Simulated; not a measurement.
# BiBa2Sb2, r2SCAN: a self-consistent calculation at fixed positions

Program: an electronic-structure code (development build), plane waves with its own PAW datasets. The cell is strained, with displaced atoms. It was generated, and needn't be a real material.

## Input

Lengths are in Å, energies in eV and positions fractional. Keys for the starting density, mixing and convergence are left out.

```yaml
crystal:
  lattice:
    - [-2.500772, 3.94953, 5.088404]
    - [4.862993, 0.02603, -0.087426]
    - [2.542439, 3.854347, -4.994277]
  atoms:
    - { symbol: Bi, position: [0.994693, 0.019122, 0.005564] }
    - { symbol: Ba, position: [0.702185, 0.23514, 0.275747] }
    - { symbol: Ba, position: [0.285035, 0.809744, 0.715247] }
    - { symbol: Sb, position: [0.67221, 0.484988, 0.723867] }
    - { symbol: Sb, position: [0.292285, 0.505689, 0.284918] }
kpoints:
  mp_grid: { grid: [3, 4, 3], shift: [0.0, 0.0, 0.5] }
magnetization:
  spin_polarized: false
scf:
  occupations: { method: fermi_dirac }
  lower_state_search: "off"
hamiltonian:
  pseudopotentials: { kind: paw }
  xc: r2scan
basis:
  ecutwfc: 500
```

## Result

- Free energy: -37343.0318 eV per cell, -7468.6064 eV per atom (its zero depends on the PAW datasets)
- Energy extrapolated to zero smearing: -37342.9823 eV per cell
- Valence electrons: 65
- k-points at the start of the run: 19
- Spin: not polarised

Electrons near each atom are the smooth valence density's integral over a sphere (radii in Å: Bi 1.40, Ba 1.40, Sb 1.40). The spheres may overlap, only waves up to 11 Å⁻¹ are summed, and the values aren't ionic charges.

| Atom | Electrons |
|---|---|
| Bi 1 | 12.78 |
| Ba 2 | 7.35 |
| Ba 3 | 7.35 |
| Sb 4 | 13.11 |
| Sb 5 | 13.11 |

Long-wave Fourier components of the smooth valence density, as its integral over the cell times exp(-iG·r), in electrons:

| h k l | d, Å | Re | Im |
|---|---|---|---|
| 1 0 0 | 6.223 | -0.73 | -0.80 |
| 0 0 1 | 6.077 | 4.90 | -0.36 |
| 1 0 -1 | 4.994 | 23.7 | 3.97 |
| 1 -1 -1 | 4.434 | -9.63 | -0.09 |
| 0 1 0 | 4.309 | -9.48 | -2.32 |
| 0 1 1 | 4.146 | 5.45 | -0.39 |
| 1 -1 0 | 4.104 | 6.74 | 0.24 |
| 1 0 1 | 3.901 | 1.84 | -0.87 |
| 2 -1 -1 | 3.241 | 23.9 | 5.17 |
| 1 -1 -2 | 3.219 | 16.6 | 2.91 |
| 1 1 0 | 3.163 | 22.6 | -0.24 |
| 2 0 0 | 3.111 | -11.2 | -2.93 |
| 0 1 -1 | 3.106 | 16.9 | -1.65 |
| 2 0 -1 | 3.090 | 3.32 | -1.31 |

This state isn't known to be the ground state.
